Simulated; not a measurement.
# Pb2V2O6, PBE: a self-consistent calculation at fixed positions

Program: an electronic-structure code (development build), plane waves with its own PAW datasets. The cell is strained, with displaced atoms. It was generated, and needn't be a real material.

## Input

Lengths are in Å, energies in eV and positions fractional. Keys for the starting density, mixing and convergence are left out.

```yaml
crystal:
  lattice:
    - [7.706013, -0.035249, 0.006214]
    - [-0.017625, 3.892868, 0.011633]
    - [0.003834, 0.014355, 4.769109]
  atoms:
    - { symbol: Pb, position: [0.00612, 0.985323, 0.002496] }
    - { symbol: Pb, position: [0.497777, 0.03102, 0.008049] }
    - { symbol: V, position: [0.238324, 0.511157, 0.55855] }
    - { symbol: V, position: [0.766476, 0.50162, 0.553371] }
    - { symbol: O, position: [0.24426, 0.519263, 0.213826] }
    - { symbol: O, position: [0.753141, 0.497638, 0.196564] }
    - { symbol: O, position: [0.246214, 0.014523, 0.666119] }
    - { symbol: O, position: [0.743472, 0.987416, 0.692263] }
    - { symbol: O, position: [0.015145, 0.467228, 0.676843] }
    - { symbol: O, position: [0.498088, 0.482928, 0.67543] }
kpoints:
  mp_grid: { grid: [3, 5, 4], shift: [0.0, 0.0, 0.5] }
magnetization:
  spin_polarized: false
scf:
  occupations: { method: fermi_dirac }
  lower_state_search: "off"
hamiltonian:
  pseudopotentials: { kind: paw }
  xc: pbe
basis:
  ecutwfc: 420
```

## Result

- Free energy: -33045.2289 eV per cell, -3304.5229 eV per atom (its zero depends on the PAW datasets)
- Energy extrapolated to zero smearing: -33045.1087 eV per cell
- Valence electrons: 90
- k-points at the start of the run: 30
- Spin: not polarised

Electrons near each atom are the smooth valence density's integral over a sphere (radii in Å: Pb 1.40, V 1.40, O 0.95). The spheres may overlap, only waves up to 11 Å⁻¹ are summed, and the values aren't ionic charges.

| Atom | Electrons |
|---|---|
| Pb 1 | 11.84 |
| Pb 2 | 11.83 |
| V 3 | 13.65 |
| V 4 | 12.95 |
| O 5 | 5.71 |
| O 6 | 5.64 |
| O 7 | 5.65 |
| O 8 | 5.62 |
| O 9 | 5.73 |
| O 10 | 5.60 |

Long-wave Fourier components of the smooth valence density, as its integral over the cell times exp(-iG·r), in electrons:

| h k l | d, Å | Re | Im |
|---|---|---|---|
| 1 0 0 | 7.706 | 2.20 | -1.29 |
| 0 0 1 | 4.769 | -5.36 | 15.5 |
| 1 0 1 | 4.058 | -1.18 | 1.50 |
| 1 0 -1 | 4.052 | -1.74 | 0.44 |
| 0 1 0 | 3.893 | -10.7 | -1.26 |
| 2 0 0 | 3.853 | -10.4 | -1.54 |
| 1 -1 0 | 3.487 | -1.97 | -2.00 |
| 1 1 0 | 3.462 | -1.45 | 2.01 |
| 0 1 1 | 3.025 | 29.5 | 2.01 |
| 0 1 -1 | 3.007 | 26.4 | -3.08 |
| 2 0 1 | 2.999 | 28.4 | 2.13 |
| 2 0 -1 | 2.995 | 26.5 | -2.67 |
| 1 -1 -1 | 2.821 | 2.59 | -3.55 |
| 1 1 1 | 2.810 | 0.98 | 0.69 |

This state isn't known to be the ground state.
